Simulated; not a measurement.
# Sc2Pt2, r2SCANh: a self-consistent calculation at fixed positions

Program: an electronic-structure code (development build), plane waves with its own PAW datasets. The cell is a known structure type with other elements put in, then strained and with its atoms displaced. It was generated, and needn't be a real material.

## Input

Lengths are in Å, energies in eV and positions fractional. Keys for the starting density, mixing and convergence are left out.

```yaml
crystal:
  lattice:
    - [3.657809, 0.02225, -0.056049]
    - [1.797753, -5.022519, 0.000148]
    - [0.066192, 0.023765, -4.223019]
  atoms:
    - { symbol: Sc, position: [0.140114, 0.70918, 0.727222] }
    - { symbol: Sc, position: [0.836788, 0.296943, 0.28143] }
    - { symbol: Pt, position: [0.41381, 0.180322, 0.718289] }
    - { symbol: Pt, position: [0.609512, 0.822472, 0.248547] }
kpoints:
  mp_grid: { grid: [4, 2, 3], shift: [0, 0, 0] }
magnetization:
  spin_polarized: false
scf:
  occupations: { method: fermi_dirac }
hamiltonian:
  pseudopotentials: { kind: paw }
  xc: r2scanh
basis:
  ecutwfc: 500
```

## Result

The hybrid ran on the mesh above. Its free energy and density were then corrected to a 5×4×4 mesh, by adding the change that an r2SCAN run showed between the two meshes.

- Free energy: -29356.2437 eV per cell, -7339.0609 eV per atom (its zero depends on the PAW datasets)
- Valence electrons: 58
- k-points at the start of the run: 14
- Spin: not polarised

Electrons near each atom are the smooth valence density's integral over a sphere (radii in Å: Sc 1.40, Pt 1.40). The spheres may overlap, only waves up to 11 Å⁻¹ are summed, and the values aren't ionic charges.

| Atom | Electrons |
|---|---|
| Sc 1 | 9.49 |
| Sc 2 | 9.54 |
| Pt 3 | 17.17 |
| Pt 4 | 17.16 |

Long-wave Fourier components of the smooth valence density, as its integral over the cell times exp(-iG·r), in electrons:

| h k l | d, Å | Re | Im |
|---|---|---|---|
| 0 1 0 | 5.033 | 8.11 | -0.02 |
| 0 0 1 | 4.221 | -5.36 | -0.21 |
| 1 0 0 | 3.450 | -11.9 | 2.08 |
| 1 1 0 | 3.423 | -12.5 | 2.23 |
| 0 1 -1 | 3.252 | -8.67 | 2.62 |
| 0 1 1 | 3.217 | 7.91 | 2.49 |
| 1 0 1 | 2.715 | 20.9 | 0.76 |
| 1 1 1 | 2.692 | -17.7 | -0.43 |
| 1 0 -1 | 2.629 | -19.2 | 0.69 |
| 1 1 -1 | 2.627 | 17.9 | -1.43 |
| 0 2 0 | 2.517 | -20.4 | 0.56 |
| 1 -1 0 | 2.487 | -6.73 | -1.10 |
| 1 2 0 | 2.458 | -8.26 | -0.44 |
| 0 2 -1 | 2.172 | -13.6 | 1.32 |

This state isn't known to be the ground state.
